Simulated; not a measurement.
# Ge2Co2I2, PBE0: a self-consistent calculation at fixed positions

Program: an electronic-structure code (development build), plane waves with its own PAW datasets. The cell is a known structure type with other elements put in, at an estimated volume. It was generated, and needn't be a real material.

## Input

Lengths are in Å, energies in eV and positions fractional. Keys for the starting density, mixing and convergence are left out.

```yaml
crystal:
  lattice:
    - [4.966183, 0.0, 0.0]
    - [-2.483092, 4.300846, 0.0]
    - [0.0, 0.0, 6.244138]
  atoms:
    - { symbol: Ge, position: [0.3333, 0.6667, 0.75] }
    - { symbol: Ge, position: [0.6666, 0.3333, 0.25] }
    - { symbol: Co, position: [0.3333, 0.6667, 0.25], spin: 3.0 }
    - { symbol: Co, position: [0.6666, 0.3333, 0.75], spin: 3.0 }
    - { symbol: I, position: [0.0, 0.0, 0.0] }
    - { symbol: I, position: [0.0, 0.0, 0.5] }
kpoints:
  mp_grid: { grid: [3, 3, 2], shift: [0, 0, 0] }
magnetization:
  spin_polarized: true
scf:
  occupations: { method: fermi_dirac }
hamiltonian:
  pseudopotentials: { kind: paw }
  xc: pbe0
basis:
  ecutwfc: 420
```

## Result

The hybrid ran on the mesh above. Its free energy and density were then corrected to a 4×4×3 mesh, by adding the change that a PBE run showed between the two meshes.

- Free energy: -33868.2638 eV per cell, -5644.7106 eV per atom (its zero depends on the PAW datasets)
- Valence electrons: 96
- Spin: collinear
- Total spin moment of the cell: about 3.8 μB

Electrons near each atom are the smooth valence density's integral over a sphere (radii in Å: Ge 1.40, Co 1.39, I 1.40). The spheres may overlap, only waves up to 11 Å⁻¹ are summed, and the values aren't ionic charges. The spin moments are the program's own, from other spheres that don't overlap.

| Atom | Electrons | Spin moment, μB |
|---|---|---|
| Ge 1 | 12.54 | 0.06 |
| Ge 2 | 12.54 | 0.06 |
| Co 3 | 15.99 | 2.12 |
| Co 4 | 15.99 | 2.12 |
| I 5 | 15.04 | -0.20 |
| I 6 | 15.04 | -0.20 |

Long-wave Fourier components of the smooth valence density, as its integral over the cell times exp(-iG·r), in electrons:

| h k l | d, Å | Re | Im |
|---|---|---|---|
| 0 1 0 | 4.301 | -0.07 | 0.00 |
| 1 0 0 | 4.301 | -0.09 | -0.01 |
| 1 -1 0 | 4.301 | -0.09 | -0.01 |
| 0 1 1 | 3.542 | 5.32 | 0.00 |
| 0 1 -1 | 3.542 | -5.32 | 0.00 |
| 1 0 1 | 3.542 | -5.32 | 0.00 |
| 1 0 -1 | 3.542 | 5.32 | 0.00 |
| 1 -1 1 | 3.542 | 5.32 | 0.00 |
| 1 -1 -1 | 3.542 | -5.32 | 0.00 |
| 0 0 2 | 3.122 | -24.4 | 0.00 |
| 0 1 2 | 2.527 | 37.1 | 0.00 |
| 0 1 -2 | 2.527 | 37.1 | 0.00 |
| 1 0 2 | 2.527 | 37.1 | 0.01 |
| 1 0 -2 | 2.527 | 37.1 | 0.01 |

This state isn't known to be the ground state.
